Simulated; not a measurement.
# Ga2Se4Cd, PBE: a self-consistent calculation at fixed positions

Program: an electronic-structure code (development build), plane waves with its own PAW datasets. The cell is a slab in vacuum. It was generated, and needn't be a real material.

## Input

Lengths are in Å, energies in eV and positions fractional. Keys for the starting density, mixing and convergence are left out.

```yaml
crystal:
  lattice:
    - [7.778878, 0.0, 0.0]
    - [0.158232, -6.570118, 0.0]
    - [0.0, 0.0, 12.014955]
  atoms:
    - { symbol: Ga, position: [0.442853, 0.705567, 0.176441] }
    - { symbol: Se, position: [0.189058, 0.880249, 0.092158] }
    - { symbol: Se, position: [0.424972, 0.374191, 0.103016] }
    - { symbol: Se, position: [0.709936, 0.904485, 0.080417] }
    - { symbol: Se, position: [0.935713, 0.353626, 0.102717] }
    - { symbol: Ga, position: [0.188909, 0.233144, 0.169654] }
    - { symbol: Cd, position: [0.64516, 0.21946, 0.169501] }
kpoints:
  mp_grid: { grid: [3, 3, 1], shift: [0.0, 0.0, 0.0] }
magnetization:
  spin_polarized: false
scf:
  occupations: { method: cold, width: 0.0906 }
  lower_state_search: "off"
hamiltonian:
  pseudopotentials: { kind: paw }
  xc: pbe
basis:
  ecutwfc: 420
```

## Result

- Free energy: -37694.6208 eV per cell, -5384.9458 eV per atom (its zero depends on the PAW datasets)
- Energy extrapolated to zero smearing: -37694.6199 eV per cell
- Valence electrons: 110
- k-points at the start of the run: 5
- Spin: not polarised

Electrons near each atom are the smooth valence density's integral over a sphere (radii in Å: Ga 1.40, Se 1.40, Cd 1.40). The spheres may overlap, only waves up to 11 Å⁻¹ are summed, and the values aren't ionic charges.

| Atom | Electrons |
|---|---|
| Ga 1 | 11.88 |
| Se 2 | 14.89 |
| Se 3 | 15.56 |
| Se 4 | 14.91 |
| Se 5 | 15.01 |
| Ga 6 | 12.23 |
| Cd 7 | 19.21 |

Long-wave Fourier components of the smooth valence density, as its integral over the cell times exp(-iG·r), in electrons:

| h k l | d, Å | Re | Im |
|---|---|---|---|
| 0 0 1 | 12.015 | 72.8 | -73.9 |
| 1 0 0 | 7.777 | -15.6 | -0.88 |
| 0 1 0 | 6.570 | 5.23 | -21.6 |
| 1 0 1 | 6.529 | -8.09 | 14.2 |
| 1 0 -1 | 6.529 | -4.67 | -13.8 |
| 0 0 2 | 6.008 | -1.26 | -87.3 |
| 0 1 1 | 5.764 | -13.7 | -12.2 |
| 0 1 -1 | 5.764 | 23.8 | -9.44 |
| 1 1 0 | 5.079 | 10.8 | 1.67 |
| 1 -1 0 | 4.960 | -4.72 | 8.94 |
| 1 0 2 | 4.754 | 8.07 | 13.5 |
| 1 0 -2 | 4.754 | 11.2 | -8.88 |
| 1 1 1 | 4.678 | 5.15 | -6.75 |
| 1 1 -1 | 4.678 | 5.58 | 11.6 |

This state isn't known to be the ground state.
